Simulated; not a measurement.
# Zn2B2Ba2, PBE: a self-consistent calculation at fixed positions

Program: an electronic-structure code (development build), plane waves with its own PAW datasets. The cell is a known structure type with other elements put in, then strained and with its atoms displaced. It was generated, and needn't be a real material.

## Input

Lengths are in Å, energies in eV and positions fractional. Keys for the starting density, mixing and convergence are left out.

```yaml
crystal:
  lattice:
    - [4.244665, -0.009843, 0.006904]
    - [-2.130857, 3.690862, -0.018191]
    - [0.013981, -0.034463, 8.585739]
  atoms:
    - { symbol: Zn, position: [0.322762, 0.664906, 0.754285] }
    - { symbol: Zn, position: [0.61667, 0.344761, 0.24855] }
    - { symbol: B, position: [0.313635, 0.691551, 0.241] }
    - { symbol: B, position: [0.633975, 0.340234, 0.738651] }
    - { symbol: Ba, position: [0.993725, 0.038006, 0.990322] }
    - { symbol: Ba, position: [0.965354, 0.998975, 0.494847] }
kpoints:
  mp_grid: { grid: [5, 5, 2], shift: [0.0, 0.5, 0.5] }
magnetization:
  spin_polarized: false
scf:
  occupations: { method: fermi_dirac }
  lower_state_search: "off"
hamiltonian:
  pseudopotentials: { kind: paw }
  xc: pbe
basis:
  ecutwfc: 420
```

## Result

- Free energy: -18846.3955 eV per cell, -3141.0659 eV per atom (its zero depends on the PAW datasets)
- Energy extrapolated to zero smearing: -18846.3003 eV per cell
- Valence electrons: 50
- k-points at the start of the run: 25
- Spin: not polarised

Electrons near each atom are the smooth valence density's integral over a sphere (radii in Å: Zn 1.40, B 1.15, Ba 1.40). The spheres may overlap, only waves up to 11 Å⁻¹ are summed, and the values aren't ionic charges.

| Atom | Electrons |
|---|---|
| Zn 1 | 11.26 |
| Zn 2 | 11.24 |
| B 3 | 2.32 |
| B 4 | 2.33 |
| Ba 5 | 7.42 |
| Ba 6 | 7.41 |

Long-wave Fourier components of the smooth valence density, as its integral over the cell times exp(-iG·r), in electrons:

| h k l | d, Å | Re | Im |
|---|---|---|---|
| 0 0 1 | 8.585 | 0.36 | 0.24 |
| 0 0 2 | 4.293 | -12.9 | 0.86 |
| 0 1 0 | 3.686 | -2.26 | -0.63 |
| 1 -1 0 | 3.686 | 1.01 | 0.37 |
| 1 0 0 | 3.671 | -3.64 | -1.24 |
| 0 1 -1 | 3.397 | 11.9 | -0.94 |
| 1 -1 1 | 3.395 | -13.9 | -2.24 |
| 1 -1 -1 | 3.378 | 13.4 | 3.41 |
| 0 1 1 | 3.377 | -12.4 | -0.39 |
| 1 0 -1 | 3.377 | -11.3 | -3.45 |
| 1 0 1 | 3.374 | 11.2 | 1.28 |
| 0 0 3 | 2.862 | -0.88 | 0.30 |
| 0 1 -2 | 2.808 | 16.0 | -1.59 |
| 1 -1 2 | 2.806 | 11.8 | 3.47 |

This state isn't known to be the ground state.
